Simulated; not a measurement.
# SbS4Na3, a composed functional: a self-consistent calculation at fixed positions

Program: an electronic-structure code (development build), plane waves with its own PAW datasets. The cell is a known structure type with other elements put in, at an estimated volume. It was generated, and needn't be a real material.

## Input

Lengths are in Å, energies in eV and positions fractional. Keys for the starting density, mixing and convergence are left out.

```yaml
crystal:
  lattice:
    - [-3.589115, 3.589115, 3.589115]
    - [3.589115, -3.589115, 3.589115]
    - [3.589115, 3.589115, -3.589115]
  atoms:
    - { symbol: Sb, position: [0.0, 0.0, 0.0] }
    - { symbol: S, position: [0.3804, 0.3804, 0.3804] }
    - { symbol: S, position: [0.6196, 0.0, 0.0] }
    - { symbol: S, position: [0.0, 0.0, 0.6196] }
    - { symbol: S, position: [0.0, 0.6196, 0.0] }
    - { symbol: Na, position: [0.0, 0.5, 0.5] }
    - { symbol: Na, position: [0.5, 0.0, 0.5] }
    - { symbol: Na, position: [0.5, 0.5, 0.0] }
kpoints:
  mp_grid: { grid: [4, 4, 4], shift: [0.5, 0.5, 0.5] }
magnetization:
  spin_polarized: false
scf:
  occupations: { method: fermi_dirac, width: 0.0179 }
  lower_state_search: "off"
hamiltonian:
  pseudopotentials: { kind: paw }
  xc: { exchange: r2scan, correlation: pbe }
basis:
  ecutwfc: 500
```

## Result

- Free energy: -14596.0275 eV per cell, -1824.5034 eV per atom (its zero depends on the PAW datasets)
- Energy extrapolated to zero smearing: -14596.0275 eV per cell
- Valence electrons: 66
- k-points at the start of the run: 6
- Spin: not polarised

Electrons near each atom are the smooth valence density's integral over a sphere (radii in Å: Sb 1.40, S 1.32, Na 1.40). The spheres may overlap, only waves up to 11 Å⁻¹ are summed, and the values aren't ionic charges.

| Atom | Electrons |
|---|---|
| Sb 1 | 13.22 |
| S 2 | 5.35 |
| S 3 | 5.35 |
| S 4 | 5.35 |
| S 5 | 5.35 |
| Na 6 | 8.19 |
| Na 7 | 8.19 |
| Na 8 | 8.19 |

Long-wave Fourier components of the smooth valence density, as its integral over the cell times exp(-iG·r), in electrons:

| h k l | d, Å | Re | Im |
|---|---|---|---|
| 1 0 0 | 5.076 | 6.55 | 0.00 |
| 0 0 1 | 5.076 | 6.55 | 0.00 |
| 0 1 0 | 5.076 | 6.55 | 0.00 |
| 0 1 -1 | 5.076 | 6.55 | 0.00 |
| 1 0 -1 | 5.076 | 6.55 | 0.00 |
| 1 -1 0 | 5.076 | 6.55 | 0.00 |
| 1 1 -1 | 3.589 | 21.2 | 0.00 |
| 1 -1 1 | 3.589 | 21.2 | 0.00 |
| 1 -1 -1 | 3.589 | 21.2 | 0.00 |
| 1 0 1 | 2.930 | 0.95 | 6.20 |
| 0 1 1 | 2.930 | 0.95 | 6.20 |
| 0 1 -2 | 2.930 | 0.95 | 6.20 |
| 0 2 -1 | 2.930 | 0.95 | -6.20 |
| 1 0 -2 | 2.930 | 0.95 | 6.20 |

This state isn't known to be the ground state.
